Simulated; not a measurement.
# Ca4Bi8, PBE: a self-consistent calculation at fixed positions

Program: an electronic-structure code (development build), plane waves with its own PAW datasets. The cell is a slab in vacuum. It was generated, and needn't be a real material.

## Input

Lengths are in Å, energies in eV and positions fractional. Keys for the starting density, mixing and convergence are left out.

```yaml
crystal:
  lattice:
    - [4.583121, 0.0, 0.0]
    - [-0.069366, -8.665123, 0.0]
    - [0.0, 0.0, 18.108718]
  atoms:
    - { symbol: Ca, position: [0.748585, 0.752967, 0.137952] }
    - { symbol: Ca, position: [0.713487, 0.591644, 0.391751] }
    - { symbol: Ca, position: [0.193124, 0.064901, 0.177107] }
    - { symbol: Ca, position: [0.242169, 0.914672, 0.447445] }
    - { symbol: Bi, position: [0.739472, 0.098126, 0.049677] }
    - { symbol: Bi, position: [0.717152, 0.954427, 0.323317] }
    - { symbol: Bi, position: [0.228226, 0.884915, 0.039903] }
    - { symbol: Bi, position: [0.206876, 0.756891, 0.287111] }
    - { symbol: Bi, position: [0.766523, 0.336141, 0.226283] }
    - { symbol: Bi, position: [0.713713, 0.187069, 0.493782] }
    - { symbol: Bi, position: [0.206048, 0.446447, 0.104034] }
    - { symbol: Bi, position: [0.313369, 0.2624, 0.358511] }
kpoints:
  mp_grid: { grid: [4, 2, 1], shift: [0.5, 0.0, 0.0] }
magnetization:
  spin_polarized: false
scf:
  occupations: { method: fermi_dirac }
  lower_state_search: "off"
hamiltonian:
  pseudopotentials: { kind: paw }
  xc: pbe
basis:
  ecutwfc: 420
```

## Result

- Free energy: -106441.1290 eV per cell, -8870.0941 eV per atom (its zero depends on the PAW datasets)
- Energy extrapolated to zero smearing: -106440.9803 eV per cell
- Valence electrons: 160
- k-points at the start of the run: 4
- Spin: not polarised

Electrons near each atom are the smooth valence density's integral over a sphere (radii in Å: Ca 1.40, Bi 1.40). The spheres may overlap, only waves up to 11 Å⁻¹ are summed, and the values aren't ionic charges.

| Atom | Electrons |
|---|---|
| Ca 1 | 8.44 |
| Ca 2 | 8.36 |
| Ca 3 | 8.54 |
| Ca 4 | 8.44 |
| Bi 5 | 12.86 |
| Bi 6 | 12.93 |
| Bi 7 | 13.00 |
| Bi 8 | 12.99 |
| Bi 9 | 12.80 |
| Bi 10 | 12.78 |
| Bi 11 | 12.76 |
| Bi 12 | 12.81 |

Long-wave Fourier components of the smooth valence density, as its integral over the cell times exp(-iG·r), in electrons:

| h k l | d, Å | Re | Im |
|---|---|---|---|
| 0 0 1 | 18.109 | 2.06 | -96.5 |
| 0 0 2 | 9.054 | 5.94 | -1.99 |
| 0 1 0 | 8.665 | 28.1 | -9.02 |
| 0 1 1 | 7.816 | 0.43 | 0.28 |
| 0 1 -1 | 7.816 | 1.57 | 16.4 |
| 0 1 2 | 6.260 | 12.4 | -3.47 |
| 0 1 -2 | 6.260 | 20.9 | -10.6 |
| 0 0 3 | 6.036 | 9.46 | -31.1 |
| 0 1 3 | 4.953 | 11.8 | 9.57 |
| 0 1 -3 | 4.953 | 10.2 | 19.8 |
| 1 0 0 | 4.583 | 0.10 | 1.26 |
| 0 0 4 | 4.527 | -0.57 | -21.6 |
| 1 0 1 | 4.443 | 9.09 | -12.4 |
| 1 0 -1 | 4.443 | 12.5 | -8.57 |

This state isn't known to be the ground state.
